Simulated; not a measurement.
# O4Al2K2, r2SCAN: a self-consistent calculation at fixed positions

Program: an electronic-structure code (development build), plane waves with its own PAW datasets. The cell is a known structure type with other elements put in, then strained and with its atoms displaced. It was generated, and needn't be a real material.

## Input

Lengths are in Å, energies in eV and positions fractional. Keys for the starting density, mixing and convergence are left out.

```yaml
crystal:
  lattice:
    - [-0.129135, 3.776929, 3.725059]
    - [3.723851, 0.016186, 3.579738]
    - [3.754253, 3.66201, -0.014216]
  atoms:
    - { symbol: O, position: [0.097923, 0.133244, 0.131458] }
    - { symbol: O, position: [0.627265, 0.126908, 0.13136] }
    - { symbol: O, position: [0.111098, 0.14996, 0.627666] }
    - { symbol: O, position: [0.114079, 0.649929, 0.119066] }
    - { symbol: Al, position: [0.98909, 0.017214, 0.981797] }
    - { symbol: Al, position: [0.295539, 0.246169, 0.231461] }
    - { symbol: K, position: [0.51486, 0.519379, 0.452236] }
    - { symbol: K, position: [0.742286, 0.76213, 0.732179] }
kpoints:
  mp_grid: { grid: [4, 4, 4], shift: [0.0, 0.0, 0.0] }
magnetization:
  spin_polarized: false
scf:
  occupations: { method: tetrahedron }
  lower_state_search: "off"
hamiltonian:
  pseudopotentials: { kind: paw }
  xc: r2scan
basis:
  ecutwfc: 500
```

## Result

- Free energy: -6447.7876 eV per cell, -805.9735 eV per atom (its zero depends on the PAW datasets)
- Valence electrons: 48
- k-points at the start of the run: 36
- Spin: not polarised

Electrons near each atom are the smooth valence density's integral over a sphere (radii in Å: O 0.95, Al 1.40, K 1.40). The spheres may overlap, only waves up to 11 Å⁻¹ are summed, and the values aren't ionic charges.

| Atom | Electrons |
|---|---|
| O 1 | 5.95 |
| O 2 | 6.09 |
| O 3 | 6.01 |
| O 4 | 5.99 |
| Al 5 | 7.74 |
| Al 6 | 6.03 |
| K 7 | 7.86 |
| K 8 | 7.85 |

Long-wave Fourier components of the smooth valence density, as the integral over the cell of the density times exp(-iG·r), in electrons:

| h k l | d, Å | Re | Im |
|---|---|---|---|
| 1 0 0 | 4.449 | 3.25 | -0.45 |
| 0 0 1 | 4.270 | 2.10 | -4.40 |
| 1 1 1 | 4.252 | 4.29 | 0.90 |
| 0 1 0 | 4.222 | 2.79 | -2.07 |
| 0 1 1 | 3.800 | 0.70 | 0.69 |
| 1 0 1 | 3.709 | 1.11 | 0.56 |
| 1 1 0 | 3.655 | 0.75 | -0.94 |
| 1 0 -1 | 2.692 | 9.02 | -1.73 |
| 1 -1 0 | 2.688 | 9.31 | 1.64 |
| 2 1 1 | 2.650 | 9.40 | -0.18 |
| 1 1 2 | 2.621 | 8.85 | 2.34 |
| 1 2 1 | 2.581 | 9.03 | -0.73 |
| 0 1 -1 | 2.559 | 8.58 | -1.16 |
| 1 -1 -1 | 2.330 | -8.19 | -8.71 |

This state isn't known to be the ground state.
